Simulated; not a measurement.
# Eu2As2Mn2F2, LDA +U: a self-consistent calculation at fixed positions

Program: an electronic-structure code (development build), plane waves with its own PAW datasets. The cell is strained, with displaced atoms. It was generated, and needn't be a real material.

## Input

Lengths are in Å, energies in eV and positions fractional. Keys for the starting density, mixing and convergence are left out.

```yaml
crystal:
  lattice:
    - [4.223458, -0.063879, -0.033224]
    - [-0.063879, 4.162552, 0.012397]
    - [-0.073212, 0.027318, 8.940869]
  atoms:
    - { symbol: Eu, position: [0.506981, 0.018872, 0.365257], spin: 7.0 }
    - { symbol: Eu, position: [0.001529, 0.51069, 0.655962], spin: 7.0 }
    - { symbol: As, position: [0.019759, 0.506509, 0.146408], spin: 0.0 }
    - { symbol: As, position: [0.502997, 0.007389, 0.829681], spin: 0.0 }
    - { symbol: Mn, position: [0.994163, 0.014635, 0.0117], spin: 4.5 }
    - { symbol: Mn, position: [0.528424, 0.48415, 0.99081], spin: 4.5 }
    - { symbol: F, position: [0.480563, 0.544696, 0.521657], spin: 0.0 }
    - { symbol: F, position: [0.000721, 0.015507, 0.503914], spin: 0.0 }
kpoints:
  mp_grid: { grid: [4, 4, 2], shift: [0.5, 0.5, 0.5] }
magnetization:
  spin_polarized: true
scf:
  occupations: { method: fermi_dirac }
hamiltonian:
  pseudopotentials: { kind: paw }
  xc: lda
  hubbard:
    projectors: all-electron-ortho-atomic
    sites:
      - { species: Eu, l: f, u_eff: 3.05 }
      - { species: Mn, l: d, u_eff: 2.97 }
      - { species: F, l: p, u_eff: 0.0 }
    v: [{ species: [Eu, F], l: [f, p], v: 1.34, r_cut: 2.844 }]
basis:
  ecutwfc: 420
```

## Result

- Free energy: -35953.6127 eV per cell, -4494.2016 eV per atom (its zero depends on the PAW datasets)
- Energy extrapolated to zero smearing: -35953.6086 eV per cell
- Valence electrons: 108
- k-points at the start of the run: 16
- Spin: collinear
- Total spin moment of the cell: about 14.0 μB

Electrons near each atom are the smooth valence density's integral over a sphere (radii in Å: Eu 1.40, As 1.40, Mn 1.40, F 0.96). The spheres may overlap, only waves up to 11 Å⁻¹ are summed, and the values aren't ionic charges. The spin moments are the program's own, from other spheres that don't overlap.

| Atom | Electrons | Spin moment, μB |
|---|---|---|
| Eu 1 | 14.82 | 6.70 |
| Eu 2 | 14.84 | 6.65 |
| As 3 | 14.36 | -0.01 |
| As 4 | 14.24 | -0.01 |
| Mn 5 | 14.31 | 3.87 |
| Mn 6 | 14.29 | -3.92 |
| F 7 | 6.70 | 0.00 |
| F 8 | 6.70 | -0.01 |

Long-wave Fourier components of the smooth valence density, as its integral over the cell times exp(-iG·r), in electrons:

| h k l | d, Å | Re | Im |
|---|---|---|---|
| 0 0 1 | 8.940 | 11.3 | 3.35 |
| 0 0 2 | 4.470 | 20.5 | -3.08 |
| 1 0 0 | 4.222 | 0.16 | 0.97 |
| 0 1 0 | 4.161 | 0.16 | -1.91 |
| 1 0 -1 | 3.841 | 3.56 | 5.39 |
| 1 0 1 | 3.794 | 1.83 | -0.92 |
| 0 1 1 | 3.781 | -3.97 | -3.88 |
| 0 1 -1 | 3.764 | -1.84 | -1.75 |
| 1 0 -2 | 3.094 | 2.85 | 41.2 |
| 0 1 2 | 3.054 | 3.09 | 34.9 |
| 1 0 2 | 3.045 | -1.64 | -37.2 |
| 0 1 -2 | 3.037 | -2.83 | -36.8 |
| 1 -1 0 | 3.010 | -9.15 | 0.41 |
| 0 0 3 | 2.980 | 8.03 | -5.93 |

This state isn't known to be the ground state.
